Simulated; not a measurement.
# Ru, PBE: a self-consistent calculation at fixed positions

Program: an electronic-structure code (development build), plane waves with its own PAW datasets. The system is an isolated atom, molecule or cluster in a periodic box.

## Input

Lengths are in Å, energies in eV and positions fractional. Keys for the starting density, mixing and convergence are left out.

```yaml
crystal:
  lattice:
    - [7.601158, 0.0, 0.0]
    - [0.0, 9.11096, 0.0]
    - [0.0, 0.0, 7.592524]
  atoms:
    - { symbol: Ru, position: [0.637539, 0.842199, 0.73133] }
kpoints:
  mp_grid: { grid: [1, 1, 1], shift: [0.0, 0.0, 0.0] }
magnetization:
  spin_polarized: false
scf:
  occupations: { method: fermi_dirac }
  lower_state_search: "off"
hamiltonian:
  pseudopotentials: { kind: paw }
  xc: pbe
basis:
  ecutwfc: 420
```

## Result

- Free energy: -5870.4895 eV per cell, -5870.4895 eV per atom (its zero depends on the PAW datasets)
- Energy extrapolated to zero smearing: -5870.1557 eV per cell
- Valence electrons: 16
- k-points at the start of the run: 1
- Spin: not polarised

Electrons near each atom are the smooth valence density's integral over a sphere (radii in Å: Ru 1.40). The spheres may overlap, only waves up to 11 Å⁻¹ are summed, and the values aren't ionic charges.

| Atom | Electrons |
|---|---|
| Ru 1 | 14.57 |

Long-wave Fourier components of the smooth valence density, as its integral over the cell times exp(-iG·r), in electrons:

| h k l | d, Å | Re | Im |
|---|---|---|---|
| 0 1 0 | 9.111 | 8.22 | 12.6 |
| 1 0 0 | 7.601 | -9.48 | 11.1 |
| 0 0 1 | 7.593 | -1.71 | 14.5 |
| 1 1 0 | 5.837 | -13.7 | -1.75 |
| 1 -1 0 | 5.837 | 3.87 | 13.2 |
| 0 1 1 | 5.833 | -12.3 | 6.14 |
| 0 1 -1 | 5.833 | 10.6 | -8.84 |
| 1 0 1 | 5.372 | -9.12 | -9.85 |
| 1 0 -1 | 5.372 | 11.2 | 7.46 |
| 1 1 1 | 4.627 | 3.08 | -12.3 |
| 1 1 -1 | 4.627 | -0.13 | 12.7 |
| 1 -1 1 | 4.627 | -12.5 | 2.12 |
| 1 -1 -1 | 4.627 | 11.7 | -4.98 |
| 0 2 0 | 4.556 | -5.07 | 11.6 |

This state isn't known to be the ground state.
